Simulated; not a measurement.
# Nb3Br6Sr2S2, PBE: a self-consistent calculation at fixed positions

Program: an electronic-structure code (development build), plane waves with its own PAW datasets. The cell is a stack of two films. It was generated, and needn't be a real material.

## Input

Lengths are in Å, energies in eV and positions fractional. Keys for the starting density, mixing and convergence are left out.

```yaml
crystal:
  lattice:
    - [5.426408, -0.106464, -0.115655]
    - [-0.082318, 3.986277, -0.083956]
    - [-0.369575, -0.346975, 16.989283]
  atoms:
    - { symbol: Nb, position: [0.736279, 0.948144, 0.191867] }
    - { symbol: Nb, position: [0.718443, 0.456471, 0.411586] }
    - { symbol: Nb, position: [0.702502, 0.969959, 0.63667] }
    - { symbol: Br, position: [0.992846, 0.958064, 0.047998] }
    - { symbol: Br, position: [0.002719, 0.489418, 0.257559] }
    - { symbol: Br, position: [0.962671, 0.002927, 0.485527] }
    - { symbol: Br, position: [0.460293, 0.475183, 0.108726] }
    - { symbol: Br, position: [0.436704, 0.975774, 0.336827] }
    - { symbol: Br, position: [0.460054, 0.45427, 0.55641] }
    - { symbol: Sr, position: [0.307147, 0.375682, 0.754588] }
    - { symbol: Sr, position: [0.787352, 0.872757, 0.910164] }
    - { symbol: S, position: [0.806773, 0.917343, 0.763208] }
    - { symbol: S, position: [0.304875, 0.400324, 0.910977] }
kpoints:
  mp_grid: { grid: [4, 5, 1], shift: [0.5, 0.0, 0.5] }
magnetization:
  spin_polarized: false
scf:
  occupations: { method: fermi_dirac }
  lower_state_search: "off"
hamiltonian:
  pseudopotentials: { kind: paw }
  xc: pbe
basis:
  ecutwfc: 420
```

## Result

- Free energy: -39254.3968 eV per cell, -3019.5690 eV per atom (its zero depends on the PAW datasets)
- Energy extrapolated to zero smearing: -39254.1425 eV per cell
- Valence electrons: 113
- k-points at the start of the run: 10
- Spin: not polarised

Electrons near each atom are the smooth valence density's integral over a sphere (radii in Å: Nb 1.40, Br 1.40, Sr 1.40, S 1.32). The spheres may overlap, only waves up to 11 Å⁻¹ are summed, and the values aren't ionic charges.

| Atom | Electrons |
|---|---|
| Nb 1 | 10.98 |
| Nb 2 | 11.08 |
| Nb 3 | 11.28 |
| Br 4 | 6.15 |
| Br 5 | 6.11 |
| Br 6 | 6.13 |
| Br 7 | 6.03 |
| Br 8 | 6.09 |
| Br 9 | 6.13 |
| Sr 10 | 8.08 |
| Sr 11 | 8.18 |
| S 12 | 5.55 |
| S 13 | 5.25 |

Long-wave Fourier components of the smooth valence density, as its integral over the cell times exp(-iG·r), in electrons:

| h k l | d, Å | Re | Im |
|---|---|---|---|
| 0 0 1 | 16.966 | -5.77 | -2.33 |
| 0 0 2 | 8.483 | -4.89 | -1.20 |
| 0 0 3 | 5.655 | -3.45 | -0.75 |
| 1 0 0 | 5.419 | -6.22 | 26.9 |
| 1 0 -1 | 5.230 | 0.11 | -5.60 |
| 1 0 1 | 5.097 | 12.7 | -11.5 |
| 1 0 -2 | 4.662 | -1.59 | -3.88 |
| 1 0 2 | 4.478 | 6.65 | 4.06 |
| 0 0 4 | 4.242 | -5.64 | 11.6 |
| 1 0 -3 | 4.002 | 1.26 | -2.86 |
| 0 1 0 | 3.981 | 8.52 | 1.30 |
| 0 1 -1 | 3.913 | 1.85 | 2.01 |
| 0 1 1 | 3.840 | 5.68 | 8.09 |
| 1 0 3 | 3.829 | -6.15 | -0.85 |

This state isn't known to be the ground state.
